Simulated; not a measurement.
# Bi2O4Br2Sr2, PBE: a self-consistent calculation at fixed positions

Program: an electronic-structure code (development build), plane waves with its own PAW datasets. The cell matches entry 1533333 of the Crystallography Open Database, at 1.026 times its volume per atom.

## Input

Lengths are in Å, energies in eV and positions fractional. Keys for the starting density, mixing and convergence are left out.

```yaml
crystal:
  lattice:
    - [5.816743, 0.0, 0.0]
    - [2.908371, -6.466936, 0.0]
    - [0.0, 0.0, -5.694107]
  atoms:
    - { symbol: Bi, position: [0.0796, 0.8408, 0.75] }
    - { symbol: Bi, position: [0.9204, 0.1592, 0.25] }
    - { symbol: O, position: [0.247, 0.0, 0.0] }
    - { symbol: O, position: [0.753, 0.0, 0.5] }
    - { symbol: O, position: [0.753, 0.0, 0.0] }
    - { symbol: O, position: [0.247, 0.0, 0.5] }
    - { symbol: Br, position: [0.7456, 0.5088, 0.75] }
    - { symbol: Br, position: [0.2544, 0.4912, 0.25] }
    - { symbol: Sr, position: [0.3943, 0.2114, 0.75] }
    - { symbol: Sr, position: [0.6057, 0.7886, 0.25] }
kpoints:
  mp_grid: { grid: [4, 3, 3], shift: [0.0, 0.0, 0.0] }
magnetization:
  spin_polarized: false
scf:
  occupations: { method: methfessel_paxton, width: 0.1484 }
  lower_state_search: "off"
hamiltonian:
  pseudopotentials: { kind: paw }
  xc: pbe
basis:
  ecutwfc: 420
```

## Result

- Free energy: -39726.9803 eV per cell, -3972.6980 eV per atom (its zero depends on the PAW datasets)
- Energy extrapolated to zero smearing: -39726.9803 eV per cell
- Valence electrons: 88
- k-points at the start of the run: 14
- Spin: not polarised

Electrons near each atom are the smooth valence density's integral over a sphere (radii in Å: Bi 1.40, O 0.95, Br 1.40, Sr 1.40). The spheres may overlap, only waves up to 11 Å⁻¹ are summed, and the values aren't ionic charges.

| Atom | Electrons |
|---|---|
| Bi 1 | 12.71 |
| Bi 2 | 12.71 |
| O 3 | 5.64 |
| O 4 | 5.64 |
| O 5 | 5.64 |
| O 6 | 5.64 |
| Br 7 | 6.09 |
| Br 8 | 6.09 |
| Sr 9 | 8.09 |
| Sr 10 | 8.09 |

Long-wave Fourier components of the smooth valence density, as the integral over the cell of the density times exp(-iG·r), in electrons:

| h k l | d, Å | Re | Im |
|---|---|---|---|
| 0 1 0 | 6.467 | 28.9 | 0.00 |
| 1 0 0 | 5.305 | 8.94 | 0.00 |
| 1 1 0 | 5.305 | 8.94 | 0.00 |
| 0 1 1 | 4.274 | -5.53 | 0.00 |
| 0 1 -1 | 4.274 | 5.53 | 0.00 |
| 1 0 1 | 3.881 | 8.41 | 0.00 |
| 1 0 -1 | 3.881 | -8.41 | 0.00 |
| 1 1 1 | 3.881 | -8.41 | 0.00 |
| 1 1 -1 | 3.881 | 8.41 | 0.00 |
| 1 2 0 | 3.464 | 6.45 | 0.00 |
| 1 -1 0 | 3.464 | 6.45 | 0.00 |
| 0 2 0 | 3.233 | 9.35 | 0.00 |
| 1 2 1 | 2.959 | -29.5 | 0.00 |
| 1 2 -1 | 2.959 | 29.5 | 0.00 |

This state isn't known to be the ground state.
